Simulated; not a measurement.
# Ir4Sn4S4, PBE: a self-consistent calculation at fixed positions

Program: an electronic-structure code (development build), plane waves with its own PAW datasets. The cell is a known structure type with other elements put in, then strained and with its atoms displaced. It was generated, and needn't be a real material.

## Input

Lengths are in Å, energies in eV and positions fractional. Keys for the starting density, mixing and convergence are left out.

```yaml
crystal:
  lattice:
    - [6.087216, -0.002141, 0.020576]
    - [-0.002141, 6.133545, 0.004256]
    - [0.020576, 0.004256, 6.069139]
  atoms:
    - { symbol: Ir, position: [0.972423, 0.261835, 0.023624] }
    - { symbol: Ir, position: [0.042874, 0.723952, 0.478524] }
    - { symbol: Ir, position: [0.506981, 0.264394, 0.481005] }
    - { symbol: Ir, position: [0.4904, 0.740629, 0.980382] }
    - { symbol: Sn, position: [0.367339, 0.622014, 0.389893] }
    - { symbol: Sn, position: [0.610883, 0.352928, 0.874429] }
    - { symbol: Sn, position: [0.099269, 0.646322, 0.897658] }
    - { symbol: Sn, position: [0.851661, 0.372361, 0.381102] }
    - { symbol: S, position: [0.612314, 0.874702, 0.599229] }
    - { symbol: S, position: [0.398964, 0.122129, 0.151689] }
    - { symbol: S, position: [0.869973, 0.861492, 0.115819] }
    - { symbol: S, position: [0.134731, 0.140242, 0.627388] }
kpoints:
  mp_grid: { grid: [3, 3, 3], shift: [0.5, 0.0, 0.0] }
magnetization:
  spin_polarized: false
scf:
  occupations: { method: fermi_dirac }
  lower_state_search: "off"
hamiltonian:
  pseudopotentials: { kind: paw }
  xc: pbe
basis:
  ecutwfc: 420
```

## Result

- Free energy: -75442.8698 eV per cell, -6286.9058 eV per atom (its zero depends on the PAW datasets)
- Energy extrapolated to zero smearing: -75442.7142 eV per cell
- Valence electrons: 148
- k-points at the start of the run: 14
- Spin: not polarised

Electrons near each atom are the smooth valence density's integral over a sphere (radii in Å: Ir 1.40, Sn 1.40, S 1.32). The spheres may overlap, only waves up to 11 Å⁻¹ are summed, and the values aren't ionic charges.

| Atom | Electrons |
|---|---|
| Ir 1 | 16.15 |
| Ir 2 | 16.37 |
| Ir 3 | 16.51 |
| Ir 4 | 16.04 |
| Sn 5 | 13.06 |
| Sn 6 | 12.57 |
| Sn 7 | 12.59 |
| Sn 8 | 12.85 |
| S 9 | 5.28 |
| S 10 | 5.40 |
| S 11 | 5.40 |
| S 12 | 5.21 |

Long-wave Fourier components of the smooth valence density, as its integral over the cell times exp(-iG·r), in electrons:

| h k l | d, Å | Re | Im |
|---|---|---|---|
| 0 1 0 | 6.133 | -24.0 | -0.45 |
| 1 0 0 | 6.087 | -2.12 | -0.05 |
| 0 0 1 | 6.069 | -0.94 | -5.07 |
| 1 -1 0 | 4.322 | -22.3 | -3.53 |
| 1 1 0 | 4.319 | 19.0 | 3.32 |
| 0 1 1 | 4.317 | 0.11 | 2.78 |
| 1 0 1 | 4.312 | 3.39 | 1.70 |
| 0 1 -1 | 4.311 | 5.25 | -0.02 |
| 1 0 -1 | 4.283 | 2.65 | 7.78 |
| 1 1 1 | 3.529 | -6.72 | -25.4 |
| 1 -1 1 | 3.527 | 6.98 | 26.7 |
| 1 -1 -1 | 3.514 | -4.96 | 22.1 |
| 1 1 -1 | 3.509 | 3.77 | -24.5 |
| 0 2 0 | 3.067 | -45.1 | -1.11 |

This state isn't known to be the ground state.
